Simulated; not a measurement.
# Ga15P16, PBE: a self-consistent calculation at fixed positions

Program: an electronic-structure code (development build), plane waves with its own PAW datasets. The cell is a crystal's, with a point defect. It was generated, and needn't be a real material.

## Input

Lengths are in Å, energies in eV and positions fractional. Keys for the starting density, mixing and convergence are left out.

```yaml
crystal:
  lattice:
    - [-5.458704, 5.458704, 5.458704]
    - [5.458704, -5.458704, 5.458704]
    - [5.458704, 5.458704, -5.458704]
  atoms:
    - { symbol: Ga, position: [0.0, 0.25, 0.75] }
    - { symbol: Ga, position: [0.0, 0.5, 0.5] }
    - { symbol: Ga, position: [0.0, 0.75, 0.25] }
    - { symbol: Ga, position: [0.25, 0.0, 0.75] }
    - { symbol: Ga, position: [0.25, 0.25, 0.5] }
    - { symbol: Ga, position: [0.25, 0.5, 0.25] }
    - { symbol: Ga, position: [0.25, 0.75, 0.0] }
    - { symbol: Ga, position: [0.5, 0.0, 0.5] }
    - { symbol: Ga, position: [0.5, 0.25, 0.25] }
    - { symbol: Ga, position: [0.5, 0.5, 0.0] }
    - { symbol: Ga, position: [0.5, 0.75, 0.75] }
    - { symbol: Ga, position: [0.75, 0.0, 0.25] }
    - { symbol: Ga, position: [0.75, 0.25, 0.0] }
    - { symbol: Ga, position: [0.75, 0.5, 0.75] }
    - { symbol: Ga, position: [0.75, 0.75, 0.5] }
    - { symbol: P, position: [0.25, 0.25, 0.25], spin: 0.75 }
    - { symbol: P, position: [0.25, 0.5, 0.0] }
    - { symbol: P, position: [0.25, 0.75, 0.75] }
    - { symbol: P, position: [0.25, 0.0, 0.5] }
    - { symbol: P, position: [0.5, 0.25, 0.0] }
    - { symbol: P, position: [0.5, 0.5, 0.75] }
    - { symbol: P, position: [0.5, 0.75, 0.5] }
    - { symbol: P, position: [0.5, 0.0, 0.25] }
    - { symbol: P, position: [0.75, 0.25, 0.75] }
    - { symbol: P, position: [0.75, 0.5, 0.5] }
    - { symbol: P, position: [0.75, 0.75, 0.25] }
    - { symbol: P, position: [0.75, 0.0, 0.0], spin: 0.75 }
    - { symbol: P, position: [0.0, 0.25, 0.5] }
    - { symbol: P, position: [0.0, 0.5, 0.25] }
    - { symbol: P, position: [0.0, 0.75, 0.0], spin: 0.75 }
    - { symbol: P, position: [0.0, 0.0, 0.75], spin: 0.75 }
kpoints:
  mp_grid: { grid: [3, 3, 3], shift: [0.5, 0.5, 0.5] }
magnetization:
  spin_polarized: true
scf:
  occupations: { method: fermi_dirac }
hamiltonian:
  pseudopotentials: { kind: paw }
  xc: pbe
basis:
  ecutwfc: 420
```

## Result

- Free energy: -68845.5459 eV per cell, -2220.8241 eV per atom (its zero depends on the PAW datasets)
- Energy extrapolated to zero smearing: -68845.4166 eV per cell
- Valence electrons: 275
- k-points at the start of the run: 4
- Spin: collinear, with every site's spin moment under 0.01 μB

Electrons near each atom are the smooth valence density's integral over a sphere (radii in Å: Ga 1.40, P 1.39). The spheres may overlap, only waves up to 11 Å⁻¹ are summed, and the values aren't ionic charges.

| Atom | Electrons |
|---|---|
| Ga 1 | 12.34 |
| Ga 2 | 12.33 |
| Ga 3 | 12.34 |
| Ga 4 | 12.34 |
| Ga 5 | 12.34 |
| Ga 6 | 12.34 |
| Ga 7 | 12.34 |
| Ga 8 | 12.33 |
| Ga 9 | 12.34 |
| Ga 10 | 12.33 |
| Ga 11 | 12.34 |
| Ga 12 | 12.34 |
| Ga 13 | 12.34 |
| Ga 14 | 12.34 |
| Ga 15 | 12.34 |
| P 16 | 4.43 |
| P 17 | 4.65 |
| P 18 | 4.65 |
| P 19 | 4.65 |
| P 20 | 4.65 |
| P 21 | 4.65 |
| P 22 | 4.65 |
| P 23 | 4.65 |
| P 24 | 4.65 |
| P 25 | 4.65 |
| P 26 | 4.65 |
| P 27 | 4.43 |
| P 28 | 4.65 |
| P 29 | 4.65 |
| P 30 | 4.43 |
| P 31 | 4.43 |

Long-wave Fourier components of the smooth valence density, as its integral over the cell times exp(-iG·r), in electrons:

| h k l | d, Å | Re | Im |
|---|---|---|---|
| 0 0 1 | 7.720 | -12.0 | 0.00 |
| 0 1 0 | 7.720 | -12.0 | 0.00 |
| 0 1 -1 | 7.720 | -12.0 | 0.00 |
| 1 0 0 | 7.720 | -12.0 | 0.00 |
| 1 0 -1 | 7.720 | -12.0 | 0.00 |
| 1 -1 0 | 7.720 | -12.0 | 0.00 |
| 1 1 -1 | 5.459 | -11.3 | 0.00 |
| 1 -1 1 | 5.459 | -11.3 | 0.00 |
| 1 -1 -1 | 5.459 | -11.3 | 0.00 |
| 0 1 1 | 4.457 | -10.7 | 0.01 |
| 0 1 -2 | 4.457 | -10.7 | 0.01 |
| 0 2 -1 | 4.457 | -10.7 | -0.01 |
| 1 0 1 | 4.457 | -10.7 | 0.01 |
| 1 1 0 | 4.457 | -10.7 | 0.01 |

This state isn't known to be the ground state.
